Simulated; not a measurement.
# Ba3Bi3Na3, PBE: a self-consistent calculation at fixed positions

Program: an electronic-structure code (development build), plane waves with its own PAW datasets. The cell is strained, with displaced atoms. It was generated, and needn't be a real material.

## Input

Lengths are in Å, energies in eV and positions fractional. Keys for the starting density, mixing and convergence are left out.

```yaml
crystal:
  lattice:
    - [4.152765, 7.165123, -0.001304]
    - [-4.131348, 7.152757, 0.002984]
    - [-0.002541, 0.000575, 4.893024]
  atoms:
    - { symbol: Ba, position: [0.436177, 0.571881, 0.988663] }
    - { symbol: Ba, position: [0.589063, 0.001644, 0.993384] }
    - { symbol: Ba, position: [0.016784, 0.384497, 0.002809] }
    - { symbol: Bi, position: [0.99611, 0.991717, 0.999293] }
    - { symbol: Na, position: [0.251311, 0.981233, 0.525451] }
    - { symbol: Na, position: [0.985623, 0.770263, 0.516555] }
    - { symbol: Na, position: [0.737043, 0.267122, 0.47673] }
    - { symbol: Bi, position: [0.657585, 0.699475, 0.473214] }
    - { symbol: Bi, position: [0.31732, 0.350601, 0.42737] }
kpoints:
  mp_grid: { grid: [3, 3, 4], shift: [0.5, 0.0, 0.0] }
magnetization:
  spin_polarized: false
scf:
  occupations: { method: cold, width: 0.0408 }
  lower_state_search: "off"
hamiltonian:
  pseudopotentials: { kind: paw }
  xc: pbe
basis:
  ecutwfc: 420
```

## Result

- Free energy: -59503.2408 eV per cell, -6611.4712 eV per atom (its zero depends on the PAW datasets)
- Energy extrapolated to zero smearing: -59503.2408 eV per cell
- Valence electrons: 102
- k-points at the start of the run: 19
- Spin: not polarised

Electrons near each atom are the smooth valence density's integral over a sphere (radii in Å: Ba 1.40, Bi 1.40, Na 1.40). The spheres may overlap, only waves up to 11 Å⁻¹ are summed, and the values aren't ionic charges.

| Atom | Electrons |
|---|---|
| Ba 1 | 7.41 |
| Ba 2 | 7.43 |
| Ba 3 | 7.42 |
| Bi 4 | 13.03 |
| Na 5 | 8.35 |
| Na 6 | 8.37 |
| Na 7 | 8.33 |
| Bi 8 | 13.06 |
| Bi 9 | 13.07 |

Long-wave Fourier components of the smooth valence density, as the integral over the cell of the density times exp(-iG·r), in electrons:

| h k l | d, Å | Re | Im |
|---|---|---|---|
| 1 0 0 | 7.180 | 1.90 | 0.33 |
| 0 1 0 | 7.161 | 4.54 | 1.70 |
| 1 1 0 | 7.159 | 2.67 | 1.30 |
| 0 0 1 | 4.893 | -14.5 | -5.58 |
| 1 -1 0 | 4.142 | 20.0 | -0.46 |
| 2 1 0 | 4.141 | 16.1 | 5.75 |
| 1 2 0 | 4.130 | 16.3 | -6.14 |
| 1 0 -1 | 4.045 | 9.78 | -3.38 |
| 0 1 1 | 4.042 | 4.15 | 0.83 |
| 1 0 1 | 4.042 | 8.65 | 2.86 |
| 1 1 1 | 4.040 | 12.4 | 3.07 |
| 1 1 -1 | 4.039 | 6.69 | -2.45 |
| 0 1 -1 | 4.038 | 12.6 | -8.44 |
| 2 0 0 | 3.590 | 1.90 | -2.67 |

This state isn't known to be the ground state.
